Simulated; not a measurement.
# Si4Ca2B4, a composed functional: a self-consistent calculation at fixed positions

Program: an electronic-structure code (development build), plane waves with its own PAW datasets. The cell is a known structure type with other elements put in, then strained and with its atoms displaced. It was generated, and needn't be a real material.

## Input

Lengths are in Å, energies in eV and positions fractional. Keys for the starting density, mixing and convergence are left out.

```yaml
crystal:
  lattice:
    - [0.015491, 4.635648, 2.9822]
    - [-0.023552, -4.635569, 2.982075]
    - [5.311231, 0.022126, -2.98932]
  atoms:
    - { symbol: Si, position: [0.361224, 0.346832, 0.718048] }
    - { symbol: Si, position: [0.6152, 0.648479, 0.252602] }
    - { symbol: Si, position: [0.365163, 0.914236, 0.775527] }
    - { symbol: Si, position: [0.030427, 0.531366, 0.227295] }
    - { symbol: Ca, position: [0.94921, 0.990563, 0.928531] }
    - { symbol: Ca, position: [0.753992, 0.208616, 0.531046] }
    - { symbol: B, position: [0.378157, 0.705132, 0.023274] }
    - { symbol: B, position: [0.644003, 0.310046, 0.993397] }
    - { symbol: B, position: [0.413182, 0.587255, 0.495269] }
    - { symbol: B, position: [0.035086, 0.849683, 0.483638] }
kpoints:
  mp_grid: { grid: [2, 2, 2], shift: [0, 0, 0] }
magnetization:
  spin_polarized: false
scf:
  occupations: { method: fermi_dirac, width: 0.0107 }
hamiltonian:
  pseudopotentials: { kind: paw }
  xc: { exchange: pbe, correlation: pbe, exx: { coeff: 0.139 } }
basis:
  ecutwfc: 420
```

## Result

The hybrid ran on the mesh above. Its free energy and density were then corrected to a 4×4×4 mesh, by adding the change that a PBE run showed between the two meshes.

- Free energy: -6800.5352 eV per cell, -680.0535 eV per atom (its zero depends on the PAW datasets)
- Valence electrons: 48
- k-points at the start of the run: 8
- Spin: not polarised

Electrons near each atom are the smooth valence density's integral over a sphere (radii in Å: Si 1.40, Ca 1.40, B 1.15). The spheres may overlap, only waves up to 11 Å⁻¹ are summed, and the values aren't ionic charges.

| Atom | Electrons |
|---|---|
| Si 1 | 3.65 |
| Si 2 | 4.10 |
| Si 3 | 4.05 |
| Si 4 | 3.90 |
| Ca 5 | 8.51 |
| Ca 6 | 8.50 |
| B 7 | 2.92 |
| B 8 | 3.33 |
| B 9 | 2.84 |
| B 10 | 3.12 |

Long-wave Fourier components of the smooth valence density, as its integral over the cell times exp(-iG·r), in electrons:

| h k l | d, Å | Re | Im |
|---|---|---|---|
| 0 0 1 | 5.307 | -0.41 | 4.36 |
| 1 -1 0 | 4.636 | -0.20 | 3.54 |
| 0 1 -1 | 4.547 | -0.64 | -2.81 |
| 1 0 0 | 4.539 | 1.96 | 5.84 |
| 1 0 -1 | 4.531 | 1.57 | -2.93 |
| 0 1 0 | 4.523 | 4.30 | -2.04 |
| 1 -1 1 | 3.506 | 7.23 | 1.25 |
| 1 -1 -1 | 3.477 | 7.10 | -1.76 |
| 1 1 -1 | 2.982 | 1.21 | -4.60 |
| 0 1 -2 | 2.901 | 7.13 | -8.25 |
| 1 0 1 | 2.894 | 2.40 | -1.76 |
| 1 0 -2 | 2.888 | 2.29 | 2.05 |
| 0 1 1 | 2.882 | 5.54 | 8.11 |
| 1 -2 1 | 2.662 | 9.00 | 7.35 |

This state isn't known to be the ground state.
